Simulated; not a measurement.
# PrIrCoB2, r2SCAN: a self-consistent calculation at fixed positions

Program: an electronic-structure code (development build), plane waves with its own PAW datasets. The cell is a crystal's, with a point defect. It was generated, and needn't be a real material.

## Input

Lengths are in Å, energies in eV and positions fractional. Keys for the starting density, mixing and convergence are left out.

```yaml
crystal:
  lattice:
    - [0.039946, 3.742553, 0.00416]
    - [3.632567, 0.039946, 0.01775]
    - [1.811715, 1.885498, -5.178544]
  atoms:
    - { symbol: Pr, position: [0.059374, 0.060433, 0.969391] }
    - { symbol: Ir, position: [0.741626, 0.236861, 0.526261] }
    - { symbol: Co, position: [0.299042, 0.743827, 0.496111] }
    - { symbol: B, position: [0.371124, 0.390358, 0.235773] }
    - { symbol: B, position: [0.61556, 0.614722, 0.760849] }
kpoints:
  mp_grid: { grid: [5, 5, 4], shift: [0.5, 0.5, 0.5] }
magnetization:
  spin_polarized: false
scf:
  occupations: { method: fermi_dirac }
  lower_state_search: standard
hamiltonian:
  pseudopotentials: { kind: paw }
  xc: r2scan
basis:
  ecutwfc: 500
```

## Result

- Free energy: -24342.1225 eV per cell, -4868.4245 eV per atom (its zero depends on the PAW datasets)
- Energy extrapolated to zero smearing: -24341.9720 eV per cell
- Valence electrons: 53
- k-points at the start of the run: 50
- Spin: not polarised

Electrons near each atom are the smooth valence density's integral over a sphere (radii in Å: Pr 1.40, Ir 1.40, Co 1.39, B 1.15). The spheres may overlap, only waves up to 11 Å⁻¹ are summed, and the values aren't ionic charges.

| Atom | Electrons |
|---|---|
| Pr 1 | 10.48 |
| Ir 2 | 16.22 |
| Co 3 | 17.01 |
| B 4 | 2.57 |
| B 5 | 2.84 |

Long-wave Fourier components of the smooth valence density, as its integral over the cell times exp(-iG·r), in electrons:

| h k l | d, Å | Re | Im |
|---|---|---|---|
| 0 0 1 | 5.189 | -19.5 | 3.79 |
| 1 0 0 | 3.522 | -0.84 | -4.18 |
| 1 0 1 | 3.518 | 6.69 | 0.28 |
| 0 1 0 | 3.438 | 4.08 | -0.20 |
| 0 1 1 | 3.418 | 5.99 | -3.52 |
| 1 1 1 | 2.635 | -14.1 | 0.82 |
| 0 0 2 | 2.595 | 21.4 | -0.61 |
| 1 -1 0 | 2.578 | -12.9 | 4.36 |
| 1 0 -1 | 2.543 | 10.3 | 0.59 |
| 1 0 2 | 2.538 | 4.66 | -3.09 |
| 0 1 -1 | 2.517 | 2.68 | -5.76 |
| 0 1 2 | 2.493 | 2.22 | 3.49 |
| 1 1 0 | 2.357 | 20.6 | -4.35 |
| 1 1 2 | 2.341 | 21.2 | -5.03 |

This state isn't known to be the ground state.
